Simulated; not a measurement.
# P6Sn2, r2SCAN: a self-consistent calculation at fixed positions

Program: an electronic-structure code (development build), plane waves with its own PAW datasets. The cell is strained, with displaced atoms. It was generated, and needn't be a real material.

## Input

Lengths are in Å, energies in eV and positions fractional. Keys for the starting density, mixing and convergence are left out.

```yaml
crystal:
  lattice:
    - [3.677759, 2.022893, 3.502476]
    - [-3.764657, 2.13281, 3.527151]
    - [0.051742, -4.049061, 3.449992]
  atoms:
    - { symbol: P, position: [0.813059, 0.263498, 0.808588] }
    - { symbol: P, position: [0.798816, 0.78078, 0.287975] }
    - { symbol: P, position: [0.227399, 0.793588, 0.818194] }
    - { symbol: P, position: [0.214716, 0.750511, 0.197871] }
    - { symbol: P, position: [0.740934, 0.200309, 0.214105] }
    - { symbol: P, position: [0.209857, 0.183595, 0.762037] }
    - { symbol: Sn, position: [0.259061, 0.261962, 0.259286] }
    - { symbol: Sn, position: [0.766654, 0.758911, 0.733814] }
kpoints:
  mp_grid: { grid: [4, 3, 4], shift: [0.0, 0.0, 0.5] }
magnetization:
  spin_polarized: false
scf:
  occupations: { method: fermi_dirac, width: 0.0122 }
  lower_state_search: "off"
hamiltonian:
  pseudopotentials: { kind: paw }
  xc: r2scan
basis:
  ecutwfc: 500
```

## Result

- Free energy: -16631.2835 eV per cell, -2078.9104 eV per atom (its zero depends on the PAW datasets)
- Energy extrapolated to zero smearing: -16631.2826 eV per cell
- Valence electrons: 58
- k-points at the start of the run: 24
- Spin: not polarised

Electrons near each atom are the smooth valence density's integral over a sphere (radii in Å: P 1.39, Sn 1.40). The spheres may overlap, only waves up to 11 Å⁻¹ are summed, and the values aren't ionic charges.

| Atom | Electrons |
|---|---|
| P 1 | 4.82 |
| P 2 | 4.74 |
| P 3 | 5.01 |
| P 4 | 4.91 |
| P 5 | 4.70 |
| P 6 | 4.84 |
| Sn 7 | 12.26 |
| Sn 8 | 12.36 |

Long-wave Fourier components of the smooth valence density, as its integral over the cell times exp(-iG·r), in electrons:

| h k l | d, Å | Re | Im |
|---|---|---|---|
| 0 1 0 | 5.530 | 3.79 | 0.33 |
| 1 0 0 | 5.396 | 5.01 | -0.22 |
| 0 0 1 | 5.240 | 2.30 | -0.22 |
| 1 0 1 | 4.034 | -13.8 | 0.67 |
| 1 1 0 | 4.022 | -13.8 | 2.43 |
| 0 1 1 | 4.011 | -14.0 | 0.73 |
| 1 -1 0 | 3.720 | 14.4 | -1.16 |
| 0 1 -1 | 3.626 | 14.2 | -2.18 |
| 1 0 -1 | 3.534 | 14.1 | -3.64 |
| 1 1 1 | 3.493 | 9.36 | -0.74 |
| 1 -1 1 | 3.066 | -3.13 | 0.19 |
| 1 -1 -1 | 3.001 | -4.66 | -0.34 |
| 1 1 -1 | 2.955 | 0.11 | -0.63 |
| 0 2 0 | 2.765 | -22.8 | 1.59 |

This state isn't known to be the ground state.
